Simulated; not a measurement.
# GeMg2, r2SCAN: a self-consistent calculation at fixed positions

Program: an electronic-structure code (development build), plane waves with its own PAW datasets. The cell is a known structure type with other elements put in, at an estimated volume. It was generated, and needn't be a real material.

## Input

Lengths are in Å, energies in eV and positions fractional. Keys for the starting density, mixing and convergence are left out.

```yaml
crystal:
  lattice:
    - [0.0, 3.237557, 3.237557]
    - [3.237557, 0.0, 3.237557]
    - [3.237557, 3.237557, 0.0]
  atoms:
    - { symbol: Ge, position: [0.0, 0.0, 0.0] }
    - { symbol: Mg, position: [0.25, 0.25, 0.25] }
    - { symbol: Mg, position: [0.75, 0.75, 0.75] }
kpoints:
  mp_grid: { grid: [5, 5, 5], shift: [0.0, 0.0, 0.0] }
magnetization:
  spin_polarized: false
scf:
  occupations: { method: tetrahedron }
  lower_state_search: "off"
hamiltonian:
  pseudopotentials: { kind: paw }
  xc: r2scan
basis:
  ecutwfc: 500
```

## Result

- Free energy: -8156.6955 eV per cell, -2718.8985 eV per atom (its zero depends on the PAW datasets)
- Valence electrons: 34
- k-points at the start of the run: 10
- Spin: not polarised

Electrons near each atom are the smooth valence density's integral over a sphere (radii in Å: Ge 1.40, Mg 1.40). The spheres may overlap, only waves up to 11 Å⁻¹ are summed, and the values aren't ionic charges.

| Atom | Electrons |
|---|---|
| Ge 1 | 13.04 |
| Mg 2 | 8.87 |
| Mg 3 | 8.87 |

Long-wave Fourier components of the smooth valence density, as its integral over the cell times exp(-iG·r), in electrons:

| h k l | d, Å | Re | Im |
|---|---|---|---|
| 0 0 1 | 3.738 | 11.0 | 0.00 |
| 0 1 0 | 3.738 | 11.0 | 0.00 |
| 1 0 0 | 3.738 | 11.0 | 0.00 |
| 1 1 1 | 3.738 | 11.0 | 0.00 |
| 0 1 1 | 3.238 | -4.39 | 0.00 |
| 1 0 1 | 3.238 | -4.39 | 0.00 |
| 1 1 0 | 3.238 | -4.39 | 0.00 |
| 0 1 -1 | 2.289 | 20.4 | 0.00 |
| 1 0 -1 | 2.289 | 20.4 | 0.00 |
| 1 1 2 | 2.289 | 20.4 | 0.00 |
| 1 2 1 | 2.289 | 20.4 | 0.00 |
| 1 -1 0 | 2.289 | 20.4 | 0.00 |
| 2 1 1 | 2.289 | 20.4 | 0.00 |
| 0 1 2 | 1.952 | 7.01 | 0.00 |

This state isn't known to be the ground state.
